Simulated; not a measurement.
# O8CoW2Hg2, r2SCAN: a self-consistent calculation at fixed positions

Program: an electronic-structure code (development build), plane waves with its own PAW datasets. The cell is a known structure type with other elements put in, at an estimated volume. It was generated, and needn't be a real material.

## Input

Lengths are in Å, energies in eV and positions fractional. Keys for the starting density, mixing and convergence are left out.

```yaml
crystal:
  lattice:
    - [5.24513801, 0.0, 0.0]
    - [2.5841938, 5.4220756, 0.0]
    - [-0.15972686, 2.36835802, 5.80228335]
  atoms:
    - { symbol: O, position: [0.033, 0.2413, 0.9237] }
    - { symbol: O, position: [0.967, 0.7587, 0.0763] }
    - { symbol: Co, position: [0.5, 0.0, 0.0] }
    - { symbol: W, position: [0.7374, 0.5335, 0.6644] }
    - { symbol: W, position: [0.2626, 0.4665, 0.3356] }
    - { symbol: O, position: [0.5492, 0.2783, 0.6668] }
    - { symbol: O, position: [0.4508, 0.7217, 0.3332] }
    - { symbol: O, position: [0.9554, 0.726, 0.5409] }
    - { symbol: O, position: [0.0446, 0.274, 0.4591] }
    - { symbol: O, position: [0.4868, 0.7506, 0.8065] }
    - { symbol: O, position: [0.5132, 0.2494, 0.1935] }
    - { symbol: Hg, position: [0.977, 0.074, 0.257] }
    - { symbol: Hg, position: [0.023, 0.926, 0.743] }
kpoints:
  mp_grid: { grid: [4, 4, 3], shift: [0.5, 0.0, 0.5] }
magnetization:
  spin_polarized: false
scf:
  occupations: { method: gaussian, width: 0.0112 }
  lower_state_search: "off"
hamiltonian:
  pseudopotentials: { kind: paw }
  xc: r2scan
basis:
  ecutwfc: 500
```

## Result

- Free energy: -58123.1343 eV per cell, -4471.0103 eV per atom (its zero depends on the PAW datasets)
- Energy extrapolated to zero smearing: -58123.1339 eV per cell
- Valence electrons: 133
- k-points at the start of the run: 24
- Spin: not polarised

Electrons near each atom are the smooth valence density's integral over a sphere (radii in Å: O 0.95, Co 1.39, W 1.40, Hg 1.40). The spheres may overlap, only waves up to 11 Å⁻¹ are summed, and the values aren't ionic charges.

| Atom | Electrons |
|---|---|
| O 1 | 5.73 |
| O 2 | 5.73 |
| Co 3 | 16.12 |
| W 4 | 12.70 |
| W 5 | 12.70 |
| O 6 | 5.65 |
| O 7 | 5.65 |
| O 8 | 5.74 |
| O 9 | 5.74 |
| O 10 | 5.70 |
| O 11 | 5.70 |
| Hg 12 | 18.80 |
| Hg 13 | 18.80 |

Long-wave Fourier components of the smooth valence density, as its integral over the cell times exp(-iG·r), in electrons:

| h k l | d, Å | Re | Im |
|---|---|---|---|
| 0 0 1 | 5.802 | -0.23 | 0.00 |
| 0 1 0 | 5.020 | 20.9 | 0.00 |
| 0 1 1 | 4.798 | 9.95 | 0.00 |
| 1 1 0 | 4.653 | 12.9 | 0.00 |
| 1 0 0 | 4.643 | 15.4 | 0.00 |
| 1 0 -1 | 4.032 | -0.85 | 0.00 |
| 1 1 1 | 3.936 | -3.35 | 0.00 |
| 1 1 -1 | 3.385 | -21.5 | 0.00 |
| 1 0 1 | 3.321 | -24.1 | 0.00 |
| 0 1 -1 | 3.239 | 35.6 | 0.00 |
| 0 1 2 | 3.063 | -1.38 | 0.00 |
| 1 -1 -1 | 2.947 | -37.3 | 0.00 |
| 1 2 1 | 2.914 | -40.1 | 0.00 |
| 0 0 2 | 2.901 | -16.9 | 0.00 |

This state isn't known to be the ground state.
